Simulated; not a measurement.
# Li2AgSn, PBE: a self-consistent calculation at fixed positions

Program: an electronic-structure code (development build), plane waves with its own PAW datasets. The cell is strained, with displaced atoms. It was generated, and needn't be a real material.

## Input

Lengths are in Å, energies in eV and positions fractional. Keys for the starting density, mixing and convergence are left out.

```yaml
crystal:
  lattice:
    - [0.095492, 3.339279, 3.28659]
    - [3.265842, 0.115587, 3.266495]
    - [3.304377, 3.357719, 0.077052]
  atoms:
    - { symbol: Li, position: [0.455064, 0.599528, 0.43241] }
    - { symbol: Ag, position: [0.796642, 0.758455, 0.756959] }
    - { symbol: Li, position: [0.264427, 0.20004, 0.306039] }
    - { symbol: Sn, position: [0.026987, 0.958343, 0.021946] }
kpoints:
  mp_grid: { grid: [5, 5, 5], shift: [0.0, 0.0, 0.0] }
magnetization:
  spin_polarized: false
scf:
  occupations: { method: tetrahedron }
  lower_state_search: "off"
hamiltonian:
  pseudopotentials: { kind: paw }
  xc: pbe
basis:
  ecutwfc: 420
```

## Result

- Free energy: -14025.1385 eV per cell, -3506.2846 eV per atom (its zero depends on the PAW datasets)
- Valence electrons: 39
- k-points at the start of the run: 63
- Spin: not polarised

Electrons near each atom are the smooth valence density's integral over a sphere (radii in Å: Li 1.40, Ag 1.40, Sn 1.40). The spheres may overlap, only waves up to 11 Å⁻¹ are summed, and the values aren't ionic charges.

| Atom | Electrons |
|---|---|
| Li 1 | 2.86 |
| Ag 2 | 18.17 |
| Li 3 | 2.79 |
| Sn 4 | 12.35 |

Long-wave Fourier components of the smooth valence density, as the integral over the cell of the density times exp(-iG·r), in electrons:

| h k l | d, Å | Re | Im |
|---|---|---|---|
| 1 1 1 | 3.869 | 2.40 | -12.1 |
| 0 0 1 | 3.749 | 7.57 | 10.3 |
| 1 0 0 | 3.721 | 11.5 | 9.51 |
| 0 1 0 | 3.692 | 8.98 | 16.1 |
| 1 0 1 | 3.288 | -4.58 | 3.91 |
| 1 1 0 | 3.237 | -3.90 | 4.23 |
| 0 1 1 | 3.235 | -4.63 | 2.05 |
| 1 1 2 | 2.354 | 18.2 | -5.36 |
| 2 1 1 | 2.341 | 17.0 | -7.47 |
| 1 2 1 | 2.307 | 18.0 | -3.46 |
| 0 1 -1 | 2.273 | 17.4 | 1.88 |
| 1 0 -1 | 2.269 | 18.5 | -2.40 |
| 1 -1 0 | 2.260 | 17.3 | -4.23 |
| 2 1 2 | 2.019 | 8.66 | 2.16 |

This state isn't known to be the ground state.
